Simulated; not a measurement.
# ScCe2Si2, PBE: a self-consistent calculation at fixed positions

Program: an electronic-structure code (development build), plane waves with its own PAW datasets. The cell is a crystal's, with a point defect. It was generated, and needn't be a real material.

## Input

Lengths are in Å, energies in eV and positions fractional. Keys for the starting density, mixing and convergence are left out.

```yaml
crystal:
  lattice:
    - [-0.003169, 4.307544, -0.014822]
    - [4.344764, -0.003169, 0.055842]
    - [2.068215, 2.179416, -7.963106]
  atoms:
    - { symbol: Sc, position: [0.499218, 0.029652, 0.999495] }
    - { symbol: Ce, position: [0.329738, 0.333119, 0.364966] }
    - { symbol: Ce, position: [0.642749, 0.685452, 0.662009] }
    - { symbol: Si, position: [0.103404, 0.162015, 0.755058] }
    - { symbol: Si, position: [0.902652, 0.850836, 0.243788] }
kpoints:
  mp_grid: { grid: [4, 4, 3], shift: [0.5, 0.0, 0.5] }
magnetization:
  spin_polarized: false
scf:
  occupations: { method: fermi_dirac }
  lower_state_search: "off"
hamiltonian:
  pseudopotentials: { kind: paw }
  xc: pbe
basis:
  ecutwfc: 420
```

## Result

- Free energy: -16559.7454 eV per cell, -3311.9491 eV per atom (its zero depends on the PAW datasets)
- Energy extrapolated to zero smearing: -16559.4666 eV per cell
- Valence electrons: 43
- k-points at the start of the run: 24
- Spin: not polarised

Electrons near each atom are the smooth valence density's integral over a sphere (radii in Å: Sc 1.40, Ce 1.40, Si 1.40). The spheres may overlap, only waves up to 11 Å⁻¹ are summed, and the values aren't ionic charges.

| Atom | Electrons |
|---|---|
| Sc 1 | 9.36 |
| Ce 2 | 9.26 |
| Ce 3 | 9.27 |
| Si 4 | 3.19 |
| Si 5 | 3.12 |

Long-wave Fourier components of the smooth valence density, as its integral over the cell times exp(-iG·r), in electrons:

| h k l | d, Å | Re | Im |
|---|---|---|---|
| 0 0 1 | 7.981 | -1.99 | 1.07 |
| 0 1 0 | 4.219 | 3.90 | -1.20 |
| 1 0 1 | 4.166 | -9.85 | -0.12 |
| 0 1 1 | 4.164 | 5.21 | -0.64 |
| 1 0 0 | 4.152 | -11.9 | -0.78 |
| 0 0 2 | 3.991 | -0.31 | 0.65 |
| 0 1 -1 | 3.408 | 15.1 | -0.90 |
| 1 0 2 | 3.359 | 1.26 | -0.91 |
| 1 0 -1 | 3.337 | 2.22 | 1.87 |
| 0 1 2 | 3.323 | 15.4 | -3.53 |
| 1 -1 0 | 3.061 | 4.92 | 0.15 |
| 1 1 1 | 3.057 | 5.09 | 0.47 |
| 1 -1 1 | 2.880 | -12.4 | -1.50 |
| 1 1 0 | 2.867 | -10.3 | 0.96 |

This state isn't known to be the ground state.
